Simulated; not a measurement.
# InLi2Au, PBE: a self-consistent calculation at fixed positions

Program: an electronic-structure code (development build), plane waves with its own PAW datasets. The cell matches entry 1510190 of the Crystallography Open Database, at 1.047 times its volume per atom.

## Input

Lengths are in Å, energies in eV and positions fractional. Keys for the starting density, mixing and convergence are left out.

```yaml
crystal:
  lattice:
    - [0.0, 3.282614, 3.282614]
    - [3.282614, 0.0, 3.282614]
    - [3.282614, 3.282614, 0.0]
  atoms:
    - { symbol: In, position: [0.0, 0.0, 0.0] }
    - { symbol: Li, position: [0.25, 0.25, 0.25] }
    - { symbol: Au, position: [0.75, 0.75, 0.75] }
    - { symbol: Li, position: [0.5, 0.5, 0.5] }
kpoints:
  mp_grid: { grid: [5, 5, 5], shift: [0.0, 0.0, 0.0] }
magnetization:
  spin_polarized: false
scf:
  occupations: { method: fermi_dirac }
  lower_state_search: "off"
hamiltonian:
  pseudopotentials: { kind: paw }
  xc: pbe
basis:
  ecutwfc: 420
```

## Result

- Free energy: -19158.4735 eV per cell, -4789.6184 eV per atom (its zero depends on the PAW datasets)
- Energy extrapolated to zero smearing: -19158.4468 eV per cell
- Valence electrons: 38
- k-points at the start of the run: 10
- Spin: not polarised

Electrons near each atom are the smooth valence density's integral over a sphere (radii in Å: In 1.40, Li 1.40, Au 1.40). The spheres may overlap, only waves up to 11 Å⁻¹ are summed, and the values aren't ionic charges.

| Atom | Electrons |
|---|---|
| In 1 | 11.50 |
| Li 2 | 2.67 |
| Au 3 | 17.84 |
| Li 4 | 2.70 |

Long-wave Fourier components of the smooth valence density, as its integral over the cell times exp(-iG·r), in electrons:

| h k l | d, Å | Re | Im |
|---|---|---|---|
| 1 1 1 | 3.790 | 6.90 | -11.8 |
| 0 0 1 | 3.790 | 6.90 | 11.8 |
| 0 1 0 | 3.790 | 6.90 | 11.8 |
| 1 0 0 | 3.790 | 6.90 | 11.8 |
| 0 1 1 | 3.283 | -4.46 | 0.00 |
| 1 0 1 | 3.283 | -4.46 | 0.00 |
| 1 1 0 | 3.283 | -4.46 | 0.00 |
| 0 1 -1 | 2.321 | 17.7 | 0.00 |
| 1 0 -1 | 2.321 | 17.7 | 0.00 |
| 1 1 2 | 2.321 | 17.7 | 0.00 |
| 1 2 1 | 2.321 | 17.7 | 0.00 |
| 1 -1 0 | 2.321 | 17.7 | 0.00 |
| 2 1 1 | 2.321 | 17.7 | 0.00 |
| 0 1 2 | 1.980 | 3.18 | -5.39 |

This state isn't known to be the ground state.
